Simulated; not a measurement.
# Si2Mo6, r2SCAN: a self-consistent calculation at fixed positions

Program: an electronic-structure code (development build), plane waves with its own PAW datasets. The cell is a known structure type with other elements put in, at an estimated volume. It was generated, and needn't be a real material.

## Input

Lengths are in Å, energies in eV and positions fractional. Keys for the starting density, mixing and convergence are left out.

```yaml
crystal:
  lattice:
    - [4.887874, 0.0, 0.0]
    - [0.0, 4.887874, 0.0]
    - [0.0, 0.0, 4.887874]
  atoms:
    - { symbol: Si, position: [0.0, 0.0, 0.0] }
    - { symbol: Si, position: [0.5, 0.5, 0.5] }
    - { symbol: Mo, position: [0.25, 0.0, 0.5] }
    - { symbol: Mo, position: [0.5, 0.75, 0.0] }
    - { symbol: Mo, position: [0.75, 0.0, 0.5] }
    - { symbol: Mo, position: [0.5, 0.25, 0.0] }
    - { symbol: Mo, position: [0.0, 0.5, 0.75] }
    - { symbol: Mo, position: [0.0, 0.5, 0.25] }
kpoints:
  mp_grid: { grid: [4, 4, 4], shift: [0.0, 0.0, 0.0] }
magnetization:
  spin_polarized: false
scf:
  occupations: { method: gaussian, width: 0.0244 }
  lower_state_search: "off"
hamiltonian:
  pseudopotentials: { kind: paw }
  xc: r2scan
basis:
  ecutwfc: 500
```

## Result

- Free energy: -31086.2434 eV per cell, -3885.7804 eV per atom (its zero depends on the PAW datasets)
- Energy extrapolated to zero smearing: -31086.2420 eV per cell
- Valence electrons: 92
- k-points at the start of the run: 10
- Spin: not polarised

Electrons near each atom are the smooth valence density's integral over a sphere (radii in Å: Si 1.40, Mo 1.40). The spheres may overlap, only waves up to 11 Å⁻¹ are summed, and the values aren't ionic charges.

| Atom | Electrons |
|---|---|
| Si 1 | 3.77 |
| Si 2 | 3.77 |
| Mo 3 | 13.00 |
| Mo 4 | 13.00 |
| Mo 5 | 13.00 |
| Mo 6 | 13.00 |
| Mo 7 | 13.00 |
| Mo 8 | 13.00 |

Long-wave Fourier components of the smooth valence density, as its integral over the cell times exp(-iG·r), in electrons:

| h k l | d, Å | Re | Im |
|---|---|---|---|
| 0 1 1 | 3.456 | -14.7 | 0.00 |
| 0 1 -1 | 3.456 | -14.7 | 0.00 |
| 1 0 1 | 3.456 | -14.7 | 0.00 |
| 1 0 -1 | 3.456 | -14.7 | 0.00 |
| 1 1 0 | 3.456 | -14.7 | 0.00 |
| 1 -1 0 | 3.456 | -14.7 | 0.00 |
| 0 0 2 | 2.444 | 13.1 | 0.00 |
| 0 2 0 | 2.444 | 13.1 | 0.00 |
| 2 0 0 | 2.444 | 13.1 | 0.00 |
| 0 1 2 | 2.186 | 20.1 | 0.00 |
| 0 1 -2 | 2.186 | 20.1 | 0.00 |
| 0 2 1 | 2.186 | -20.1 | 0.00 |
| 0 2 -1 | 2.186 | -20.1 | 0.00 |
| 1 0 2 | 2.186 | -20.1 | 0.00 |

This state isn't known to be the ground state.
